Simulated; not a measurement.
# RbF3V, r2SCANh: a self-consistent calculation at fixed positions

Program: an electronic-structure code (development build), plane waves with its own PAW datasets. The cell is strained, with displaced atoms. It was generated, and needn't be a real material.

## Input

Lengths are in Å, energies in eV and positions fractional. Keys for the starting density, mixing and convergence are left out.

```yaml
crystal:
  lattice:
    - [4.251919, -0.037952, -0.008666]
    - [-0.037952, 4.146141, -0.012012]
    - [-0.008666, -0.012012, 4.114779]
  atoms:
    - { symbol: Rb, position: [0.936856, 0.033907, 0.073602] }
    - { symbol: F, position: [0.500322, 0.458418, 0.951985] }
    - { symbol: F, position: [0.975637, 0.540701, 0.510522] }
    - { symbol: F, position: [0.558259, 0.002499, 0.532246] }
    - { symbol: V, position: [0.423885, 0.528154, 0.464626], spin: 2.0 }
kpoints:
  mp_grid: { grid: [3, 3, 3], shift: [0, 0, 0] }
magnetization:
  spin_polarized: true
scf:
  occupations: { method: fermi_dirac }
hamiltonian:
  pseudopotentials: { kind: paw }
  xc: r2scanh
basis:
  ecutwfc: 500
```

## Result

The hybrid ran on the mesh above. Its free energy and density were then corrected to a 4×4×5 mesh, by adding the change that an r2SCAN run showed between the two meshes.

- Free energy: -8629.0391 eV per cell, -1725.8078 eV per atom (its zero depends on the PAW datasets)
- Valence electrons: 43
- k-points at the start of the run: 14
- Spin: collinear
- Total spin moment of the cell: about 3.0 μB

Electrons near each atom are the smooth valence density's integral over a sphere (radii in Å: Rb 1.40, F 0.96, V 1.40). The spheres may overlap, only waves up to 11 Å⁻¹ are summed, and the values aren't ionic charges. The spin moments are the program's own, from other spheres that don't overlap.

| Atom | Electrons | Spin moment, μB |
|---|---|---|
| Rb 1 | 7.53 | 0.00 |
| F 2 | 6.77 | 0.02 |
| F 3 | 6.79 | 0.04 |
| F 4 | 6.77 | 0.02 |
| V 5 | 12.23 | 2.13 |

Long-wave Fourier components of the smooth valence density, as its integral over the cell times exp(-iG·r), in electrons:

| h k l | d, Å | Re | Im |
|---|---|---|---|
| 1 0 0 | 4.251 | -9.44 | 0.90 |
| 0 1 0 | 4.146 | -9.99 | 0.41 |
| 0 0 1 | 4.115 | -10.9 | -1.20 |
| 1 -1 0 | 2.995 | 5.09 | 5.78 |
| 1 0 -1 | 2.963 | 5.53 | 4.79 |
| 1 0 1 | 2.950 | 4.29 | 0.01 |
| 1 1 0 | 2.942 | 6.65 | 7.23 |
| 0 1 -1 | 2.929 | 6.03 | -4.07 |
| 0 1 1 | 2.912 | 6.58 | -5.61 |
| 1 -1 1 | 2.423 | 11.9 | -5.84 |
| 1 -1 -1 | 2.420 | 8.09 | -1.53 |
| 1 1 -1 | 2.401 | 9.53 | -0.05 |
| 1 1 1 | 2.385 | 9.35 | -5.26 |
| 2 0 0 | 2.126 | 16.8 | 5.09 |

This state isn't known to be the ground state. A hybrid can settle in a wrong state on a partly filled d or f shell, so these values are doubtful.
